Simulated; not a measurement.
# Bi4Ni4O20P4, a composed functional: a self-consistent calculation at fixed positions

Program: an electronic-structure code (development build), plane waves with its own PAW datasets. The cell is disordered. It was generated, and needn't be a real material.

## Input

Lengths are in Å, energies in eV and positions fractional. Keys for the starting density, mixing and convergence are left out.

```yaml
crystal:
  lattice:
    - [7.411218, 0.212876, 0.742433]
    - [-0.11915, 9.009507, -1.666554]
    - [1.916019, 1.258664, 6.351547]
  atoms:
    - { symbol: Bi, position: [0.438712, 0.876784, 0.369513] }
    - { symbol: Bi, position: [0.144274, 0.128729, 0.440864] }
    - { symbol: Bi, position: [0.825224, 0.771231, 0.349053] }
    - { symbol: Bi, position: [0.248572, 0.691476, 0.109512] }
    - { symbol: Ni, position: [0.737056, 0.137687, 0.758211] }
    - { symbol: Ni, position: [0.37575, 0.019245, 0.007002] }
    - { symbol: Ni, position: [0.207951, 0.429242, 0.868731] }
    - { symbol: Ni, position: [0.84198, 0.586324, 0.704317] }
    - { symbol: O, position: [0.303271, 0.059668, 0.701288] }
    - { symbol: O, position: [0.579682, 0.808328, 0.902243] }
    - { symbol: O, position: [0.838526, 0.051507, 0.380401] }
    - { symbol: O, position: [0.831663, 0.115009, 0.064161] }
    - { symbol: P, position: [0.415827, 0.408492, 0.323755] }
    - { symbol: P, position: [0.622576, 0.62765, 0.117246] }
    - { symbol: P, position: [0.778628, 0.298226, 0.407231] }
    - { symbol: P, position: [0.043037, 0.834163, 0.605009] }
    - { symbol: O, position: [0.450315, 0.744929, 0.709882] }
    - { symbol: O, position: [0.982926, 0.365829, 0.568654] }
    - { symbol: O, position: [0.316671, 0.279857, 0.096172] }
    - { symbol: O, position: [0.999646, 0.253075, 0.811605] }
    - { symbol: O, position: [0.128074, 0.182163, 0.999034] }
    - { symbol: O, position: [0.586691, 0.935012, 0.659359] }
    - { symbol: O, position: [0.082243, 0.397963, 0.254165] }
    - { symbol: O, position: [0.459722, 0.250838, 0.722614] }
    - { symbol: O, position: [0.027835, 0.9833, 0.10138] }
    - { symbol: O, position: [0.504333, 0.55017, 0.822678] }
    - { symbol: O, position: [0.37498, 0.613872, 0.523809] }
    - { symbol: O, position: [0.807372, 0.915276, 0.903263] }
    - { symbol: O, position: [0.616601, 0.513345, 0.504596] }
    - { symbol: O, position: [0.637634, 0.380257, 0.875155] }
    - { symbol: O, position: [0.712119, 0.311122, 0.108125] }
    - { symbol: O, position: [0.563724, 0.108465, 0.488197] }
kpoints:
  mp_grid: { grid: [3, 2, 3], shift: [0.0, 0.5, 0.0] }
magnetization:
  spin_polarized: false
scf:
  occupations: { method: fermi_dirac }
  lower_state_search: "off"
hamiltonian:
  pseudopotentials: { kind: paw }
  xc: { exchange: rpw86, correlation: lyp }
basis:
  ecutwfc: 420
```

## Result

- Free energy: -87815.7103 eV per cell, -2744.2409 eV per atom (its zero depends on the PAW datasets)
- Energy extrapolated to zero smearing: -87815.1992 eV per cell
- Valence electrons: 272
- k-points at the start of the run: 9
- Spin: not polarised

Electrons near each atom are the smooth valence density's integral over a sphere (radii in Å: Bi 1.40, Ni 1.38, O 0.95, P 1.39). The spheres may overlap, only waves up to 11 Å⁻¹ are summed, and the values aren't ionic charges.

| Atom | Electrons |
|---|---|
| Bi 1 | 12.74 |
| Bi 2 | 12.59 |
| Bi 3 | 12.69 |
| Bi 4 | 12.69 |
| Ni 5 | 17.00 |
| Ni 6 | 17.07 |
| Ni 7 | 16.87 |
| Ni 8 | 17.03 |
| O 9 | 5.35 |
| O 10 | 5.38 |
| O 11 | 5.41 |
| O 12 | 5.22 |
| P 13 | 3.91 |
| P 14 | 4.17 |
| P 15 | 3.90 |
| P 16 | 4.20 |
| O 17 | 5.36 |
| O 18 | 5.40 |
| O 19 | 5.36 |
| O 20 | 5.32 |
| O 21 | 5.26 |
| O 22 | 5.36 |
| O 23 | 5.37 |
| O 24 | 5.28 |
| O 25 | 5.32 |
| O 26 | 5.35 |
| O 27 | 5.38 |
| O 28 | 5.32 |
| O 29 | 5.37 |
| O 30 | 5.28 |
| O 31 | 5.32 |
| O 32 | 5.35 |

Long-wave Fourier components of the smooth valence density, as the integral over the cell of the density times exp(-iG·r), in electrons:

| h k l | d, Å | Re | Im |
|---|---|---|---|
| 0 1 0 | 9.163 | 16.6 | -15.3 |
| 1 0 0 | 6.888 | -14.9 | 1.73 |
| 0 0 1 | 6.242 | 10.0 | 29.6 |
| 1 0 1 | 5.872 | -24.9 | -33.2 |
| 1 -1 0 | 5.524 | -4.09 | 21.2 |
| 1 1 0 | 5.488 | -15.9 | -15.3 |
| 0 1 1 | 5.184 | 17.2 | -28.5 |
| 0 1 -1 | 5.134 | -14.5 | 2.62 |
| 1 1 1 | 4.953 | -0.28 | -0.26 |
| 1 -1 1 | 4.935 | -6.58 | -1.55 |
| 0 2 0 | 4.581 | 9.02 | -17.2 |
| 1 0 -1 | 3.938 | 16.0 | -13.1 |
| 1 -2 0 | 3.826 | -20.1 | -3.79 |
| 1 2 0 | 3.803 | 5.29 | -13.0 |

This state isn't known to be the ground state. Spin polarisation was switched off, and a magnetic state may lie much lower.
